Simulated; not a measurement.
# Bi4BrO6Mo, a composed functional: a self-consistent calculation at fixed positions

Program: an electronic-structure code (development build), plane waves with its own PAW datasets. The cell is a known structure type with other elements put in, then strained and with its atoms displaced. It was generated, and needn't be a real material.

## Input

Lengths are in Å, energies in eV and positions fractional. Keys for the starting density, mixing and convergence are left out.

```yaml
crystal:
  lattice:
    - [2.714548, 4.6596, 0.050668]
    - [-2.64346, 4.618557, -0.051727]
    - [0.174617, -0.001042, 9.297421]
  atoms:
    - { symbol: Bi, position: [0.346543, 0.330815, 0.224794] }
    - { symbol: Bi, position: [0.641015, 0.706204, 0.194909] }
    - { symbol: Bi, position: [0.342398, 0.315955, 0.784407] }
    - { symbol: Bi, position: [0.687302, 0.649702, 0.782616] }
    - { symbol: Br, position: [0.02889, 0.962329, 0.002448] }
    - { symbol: O, position: [0.491006, 0.505946, 0.308338] }
    - { symbol: O, position: [0.511802, 0.024735, 0.317252] }
    - { symbol: O, position: [0.974055, 0.481615, 0.283392] }
    - { symbol: O, position: [0.006179, 0.493276, 0.679368] }
    - { symbol: O, position: [0.479092, 0.008926, 0.67305] }
    - { symbol: O, position: [0.515692, 0.479213, 0.671604] }
    - { symbol: Mo, position: [0.015366, 0.983598, 0.511127] }
kpoints:
  mp_grid: { grid: [4, 4, 2], shift: [0.0, 0.0, 0.0] }
magnetization:
  spin_polarized: false
scf:
  occupations: { method: fermi_dirac }
  lower_state_search: "off"
hamiltonian:
  pseudopotentials: { kind: paw }
  xc: { exchange: { slater: 0.65, rpw86: 0.35 }, correlation: pbe }
basis:
  ecutwfc: 420
```

## Result

- Free energy: -59532.1854 eV per cell, -4961.0154 eV per atom (its zero depends on the PAW datasets)
- Energy extrapolated to zero smearing: -59531.9125 eV per cell
- Valence electrons: 117
- k-points at the start of the run: 20
- Spin: not polarised

Electrons near each atom are the smooth valence density's integral over a sphere (radii in Å: Bi 1.40, Br 1.40, O 0.95, Mo 1.40). The spheres may overlap, only waves up to 11 Å⁻¹ are summed, and the values aren't ionic charges.

| Atom | Electrons |
|---|---|
| Bi 1 | 15.14 |
| Bi 2 | 13.95 |
| Bi 3 | 14.24 |
| Bi 4 | 13.99 |
| Br 5 | 6.01 |
| O 6 | 6.08 |
| O 7 | 6.15 |
| O 8 | 6.00 |
| O 9 | 6.02 |
| O 10 | 5.97 |
| O 11 | 5.86 |
| Mo 12 | 12.01 |

Long-wave Fourier components of the smooth valence density, as its integral over the cell times exp(-iG·r), in electrons:

| h k l | d, Å | Re | Im |
|---|---|---|---|
| 0 0 1 | 9.292 | -7.53 | 0.26 |
| 1 0 0 | 4.669 | -18.9 | -0.95 |
| 0 0 2 | 4.646 | -45.0 | -6.36 |
| 1 1 0 | 4.639 | -17.7 | 0.64 |
| 0 1 0 | 4.607 | -14.6 | -0.48 |
| 1 0 1 | 4.228 | -5.72 | 4.77 |
| 0 1 -1 | 4.183 | -7.65 | 3.71 |
| 1 1 -1 | 4.151 | -8.44 | -1.13 |
| 1 1 1 | 4.149 | -5.78 | -1.25 |
| 1 0 -1 | 4.118 | -4.74 | -1.85 |
| 0 1 1 | 4.075 | -5.02 | 1.36 |
| 1 0 2 | 3.349 | 33.6 | -1.27 |
| 0 1 -2 | 3.327 | 29.5 | 4.65 |
| 1 1 -2 | 3.284 | 36.5 | -1.74 |

This state isn't known to be the ground state.
